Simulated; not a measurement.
# Hg2Cl2, a composed functional: a self-consistent calculation at fixed positions

Program: an electronic-structure code (development build), plane waves with its own PAW datasets. The cell matches entry 1011076 of the Crystallography Open Database, at 1.016 times its volume per atom.

## Input

Lengths are in Å, energies in eV and positions fractional. Keys for the starting density, mixing and convergence are left out.

```yaml
crystal:
  lattice:
    - [0.0, 4.49426, 0.0]
    - [4.49426, 0.0, 0.0]
    - [2.24713, 2.24713, -5.474551]
  atoms:
    - { symbol: Hg, position: [0.116, 0.116, 0.768] }
    - { symbol: Hg, position: [0.884, 0.884, 0.232] }
    - { symbol: Cl, position: [0.347, 0.347, 0.306] }
    - { symbol: Cl, position: [0.653, 0.653, 0.694] }
kpoints:
  mp_grid: { grid: [3, 3, 2], shift: [0, 0, 0] }
magnetization:
  spin_polarized: false
scf:
  occupations: { method: fermi_dirac }
hamiltonian:
  pseudopotentials: { kind: paw }
  xc: { exchange: pbe, correlation: pbe, exx: { coeff: 0.396 } }
basis:
  ecutwfc: 420
```

## Result

The hybrid ran on the mesh above. Its free energy and density were then corrected to a 4×4×4 mesh, by adding the change that a PBE run showed between the two meshes.

- Free energy: -29792.2812 eV per cell, -7448.0703 eV per atom (its zero depends on the PAW datasets)
- Valence electrons: 54
- k-points at the start of the run: 8
- Spin: not polarised

Electrons near each atom are the smooth valence density's integral over a sphere (radii in Å: Hg 1.40, Cl 1.28). The spheres may overlap, only waves up to 11 Å⁻¹ are summed, and the values aren't ionic charges.

| Atom | Electrons |
|---|---|
| Hg 1 | 18.50 |
| Hg 2 | 18.50 |
| Cl 3 | 6.21 |
| Cl 4 | 6.21 |

Long-wave Fourier components of the smooth valence density, as its integral over the cell times exp(-iG·r), in electrons:

| h k l | d, Å | Re | Im |
|---|---|---|---|
| 0 1 0 | 4.158 | 17.3 | 0.00 |
| 0 1 1 | 4.158 | 17.3 | 0.00 |
| 1 0 0 | 4.158 | 17.3 | 0.00 |
| 1 0 1 | 4.158 | 17.3 | 0.00 |
| 1 1 1 | 3.178 | 33.8 | 0.00 |
| 1 -1 0 | 3.178 | 33.8 | 0.00 |
| 0 1 2 | 2.833 | -7.30 | 0.00 |
| 0 1 -1 | 2.833 | -7.30 | 0.00 |
| 1 0 2 | 2.833 | -7.30 | 0.00 |
| 1 0 -1 | 2.833 | -7.30 | 0.00 |
| 1 1 0 | 2.748 | 0.60 | 0.00 |
| 1 1 2 | 2.748 | 0.60 | 0.00 |
| 1 -1 1 | 2.748 | 0.60 | 0.00 |
| 1 -1 -1 | 2.748 | 0.60 | 0.00 |

This state isn't known to be the ground state.
